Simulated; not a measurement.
# Sc2Ag3Sn3, PBE: a self-consistent calculation at fixed positions

Program: an electronic-structure code (development build), plane waves with its own PAW datasets. The cell is a crystal's, with a point defect. It was generated, and needn't be a real material.

## Input

Lengths are in Å, energies in eV and positions fractional. Keys for the starting density, mixing and convergence are left out.

```yaml
crystal:
  lattice:
    - [3.408984, 6.011719, 0.009608]
    - [-3.468406, 6.046026, 0.015189]
    - [-0.003419, 0.008772, 4.335576]
  atoms:
    - { symbol: Sc, position: [0.404067, 0.046661, 0.503761] }
    - { symbol: Sc, position: [0.035476, 0.520276, 0.464635] }
    - { symbol: Ag, position: [0.238441, 0.776856, 0.898291] }
    - { symbol: Ag, position: [0.790335, 0.956232, 0.97396] }
    - { symbol: Ag, position: [0.991468, 0.244052, 0.933257] }
    - { symbol: Sn, position: [0.658191, 0.642249, 0.042645] }
    - { symbol: Sn, position: [0.265959, 0.382626, 0.950055] }
    - { symbol: Sn, position: [0.988461, 0.00421, 0.517984] }
kpoints:
  mp_grid: { grid: [3, 3, 4], shift: [0.5, 0.0, 0.0] }
magnetization:
  spin_polarized: false
scf:
  occupations: { method: fermi_dirac }
  lower_state_search: "off"
hamiltonian:
  pseudopotentials: { kind: paw }
  xc: pbe
basis:
  ecutwfc: 420
```

## Result

- Free energy: -45114.2066 eV per cell, -5639.2758 eV per atom (its zero depends on the PAW datasets)
- Energy extrapolated to zero smearing: -45114.1335 eV per cell
- Valence electrons: 121
- k-points at the start of the run: 19
- Spin: not polarised

Electrons near each atom are the smooth valence density's integral over a sphere (radii in Å: Sc 1.40, Ag 1.40, Sn 1.40). The spheres may overlap, only waves up to 11 Å⁻¹ are summed, and the values aren't ionic charges.

| Atom | Electrons |
|---|---|
| Sc 1 | 9.46 |
| Sc 2 | 9.74 |
| Ag 3 | 18.42 |
| Ag 4 | 18.22 |
| Ag 5 | 18.43 |
| Sn 6 | 12.36 |
| Sn 7 | 12.66 |
| Sn 8 | 12.64 |

Long-wave Fourier components of the smooth valence density, as its integral over the cell times exp(-iG·r), in electrons:

| h k l | d, Å | Re | Im |
|---|---|---|---|
| 1 1 0 | 6.029 | 1.60 | -2.38 |
| 0 1 0 | 5.999 | 15.0 | 3.79 |
| 1 0 0 | 5.948 | 27.9 | -7.91 |
| 0 0 1 | 4.335 | 35.2 | 18.1 |
| 1 1 1 | 3.527 | 8.22 | 8.20 |
| 0 1 1 | 3.520 | -4.48 | 10.6 |
| 1 1 -1 | 3.513 | 7.96 | -12.2 |
| 0 1 -1 | 3.508 | -6.41 | -1.50 |
| 1 0 1 | 3.505 | 11.6 | 13.7 |
| 1 0 -1 | 3.503 | -9.17 | -0.75 |
| 1 2 0 | 3.485 | 11.9 | 23.2 |
| 2 1 0 | 3.455 | 12.3 | -6.78 |
| 1 -1 0 | 3.439 | 6.99 | 23.7 |
| 2 2 0 | 3.014 | -3.44 | -8.00 |

This state isn't known to be the ground state.
